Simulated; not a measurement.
# F6KRb2Br, r2SCAN: a self-consistent calculation at fixed positions

Program: an electronic-structure code (development build), plane waves with its own PAW datasets. The cell is a known structure type with other elements put in, at an estimated volume. It was generated, and needn't be a real material.

## Input

Lengths are in Å, energies in eV and positions fractional. Keys for the starting density, mixing and convergence are left out.

```yaml
crystal:
  lattice:
    - [0.0, 4.73183, 4.73183]
    - [4.73183, 0.0, 4.73183]
    - [4.73183, 4.73183, 0.0]
  atoms:
    - { symbol: F, position: [0.765, 0.235, 0.235] }
    - { symbol: F, position: [0.235, 0.765, 0.235] }
    - { symbol: F, position: [0.235, 0.765, 0.765] }
    - { symbol: F, position: [0.765, 0.235, 0.765] }
    - { symbol: F, position: [0.235, 0.235, 0.765] }
    - { symbol: F, position: [0.765, 0.765, 0.235] }
    - { symbol: K, position: [0.5, 0.5, 0.5] }
    - { symbol: Rb, position: [0.25, 0.25, 0.25] }
    - { symbol: Rb, position: [0.75, 0.75, 0.75] }
    - { symbol: Br, position: [0.0, 0.0, 0.0] }
kpoints:
  mp_grid: { grid: [4, 4, 4], shift: [0.0, 0.0, 0.0] }
magnetization:
  spin_polarized: false
scf:
  occupations: { method: fermi_dirac }
  lower_state_search: "off"
hamiltonian:
  pseudopotentials: { kind: paw }
  xc: r2scan
basis:
  ecutwfc: 500
```

## Result

- Free energy: -15751.1011 eV per cell, -1575.1101 eV per atom (its zero depends on the PAW datasets)
- Energy extrapolated to zero smearing: -15750.9240 eV per cell
- Valence electrons: 76
- k-points at the start of the run: 8
- Spin: not polarised

Electrons near each atom are the smooth valence density's integral over a sphere (radii in Å: F 0.96, K 1.40, Rb 1.40, Br 1.40). The spheres may overlap, only waves up to 11 Å⁻¹ are summed, and the values aren't ionic charges.

| Atom | Electrons |
|---|---|
| F 1 | 6.63 |
| F 2 | 6.63 |
| F 3 | 6.63 |
| F 4 | 6.63 |
| F 5 | 6.63 |
| F 6 | 6.63 |
| K 7 | 7.92 |
| Rb 8 | 7.43 |
| Rb 9 | 7.43 |
| Br 10 | 5.67 |

Long-wave Fourier components of the smooth valence density, as its integral over the cell times exp(-iG·r), in electrons:

| h k l | d, Å | Re | Im |
|---|---|---|---|
| 0 0 1 | 5.464 | 1.50 | 0.00 |
| 0 1 0 | 5.464 | 1.50 | 0.00 |
| 1 0 0 | 5.464 | 1.50 | 0.00 |
| 1 1 1 | 5.464 | 1.50 | 0.00 |
| 0 1 1 | 4.732 | 12.0 | 0.00 |
| 1 0 1 | 4.732 | 12.0 | 0.00 |
| 1 1 0 | 4.732 | 12.0 | 0.00 |
| 0 1 -1 | 3.346 | 6.85 | 0.00 |
| 1 0 -1 | 3.346 | 6.85 | 0.00 |
| 1 1 2 | 3.346 | 6.85 | 0.00 |
| 1 2 1 | 3.346 | 6.85 | 0.00 |
| 1 -1 0 | 3.346 | 6.85 | 0.00 |
| 2 1 1 | 3.346 | 6.85 | 0.00 |
| 0 1 2 | 2.853 | -3.49 | 0.00 |

This state isn't known to be the ground state.
